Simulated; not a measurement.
# C2NH3, PBEsol: a self-consistent calculation at fixed positions

Program: an electronic-structure code (development build), plane waves with its own PAW datasets. The system is an isolated atom, molecule or cluster in a periodic box.

## Input

Lengths are in Å, energies in eV and positions fractional. Keys for the starting density, mixing and convergence are left out.

```yaml
crystal:
  lattice:
    - [9.527713, 0.0, 0.0]
    - [0.0, 11.112669, 0.0]
    - [0.0, 0.0, 9.622158]
  atoms:
    - { symbol: C, position: [0.453565823, 0.548466184, 0.510065967] }
    - { symbol: "N", position: [0.4188471, 0.644483125, 0.527473801] }
    - { symbol: C, position: [0.505593717, 0.408159877, 0.522279825] }
    - { symbol: H, position: [0.53547757, 0.391438346, 0.410587867] }
    - { symbol: H, position: [0.585342133, 0.402854849, 0.589412133] }
    - { symbol: H, position: [0.414657867, 0.355516875, 0.549283804] }
kpoints:
  mp_grid: { grid: [1, 1, 1], shift: [0.0, 0.0, 0.0] }
magnetization:
  spin_polarized: false
scf:
  occupations: { method: fixed }
  lower_state_search: "off"
hamiltonian:
  pseudopotentials: { kind: paw }
  xc: pbesol
basis:
  ecutwfc: 420
```

## Result

- Free energy: -917.5558 eV per cell, -152.9260 eV per atom (its zero depends on the PAW datasets)
- Valence electrons: 16
- k-points at the start of the run: 1
- Spin: not polarised

Electrons near each atom are the smooth valence density's integral over a sphere (radii in Å: C 1.06, N 1.02, H 0.66). The spheres may overlap, only waves up to 11 Å⁻¹ are summed, and the values aren't ionic charges.

| Atom | Electrons |
|---|---|
| C 1 | 4.80 |
| N 2 | 5.31 |
| C 3 | 4.51 |
| H 4 | 0.82 |
| H 5 | 0.98 |
| H 6 | 0.87 |

Long-wave Fourier components of the smooth valence density, as its integral over the cell times exp(-iG·r), in electrons:

| h k l | d, Å | Re | Im |
|---|---|---|---|
| 0 1 0 | 11.113 | -11.9 | 1.29 |
| 0 0 1 | 9.622 | -14.8 | 1.90 |
| 1 0 0 | 9.528 | -14.1 | -3.21 |
| 0 1 1 | 7.274 | 10.7 | -2.68 |
| 0 1 -1 | 7.274 | 11.3 | -0.02 |
| 1 1 0 | 7.233 | 12.9 | 1.25 |
| 1 -1 0 | 7.233 | 8.28 | 2.92 |
| 1 0 1 | 6.770 | 13.5 | 1.46 |
| 1 0 -1 | 6.770 | 12.6 | 4.69 |
| 1 1 1 | 5.782 | -12.0 | 0.35 |
| 1 1 -1 | 5.782 | -11.9 | -2.55 |
| 1 -1 1 | 5.782 | -8.15 | -2.08 |
| 1 -1 -1 | 5.782 | -7.18 | -3.76 |
| 0 2 0 | 5.556 | 3.14 | -0.81 |

This state isn't known to be the ground state.
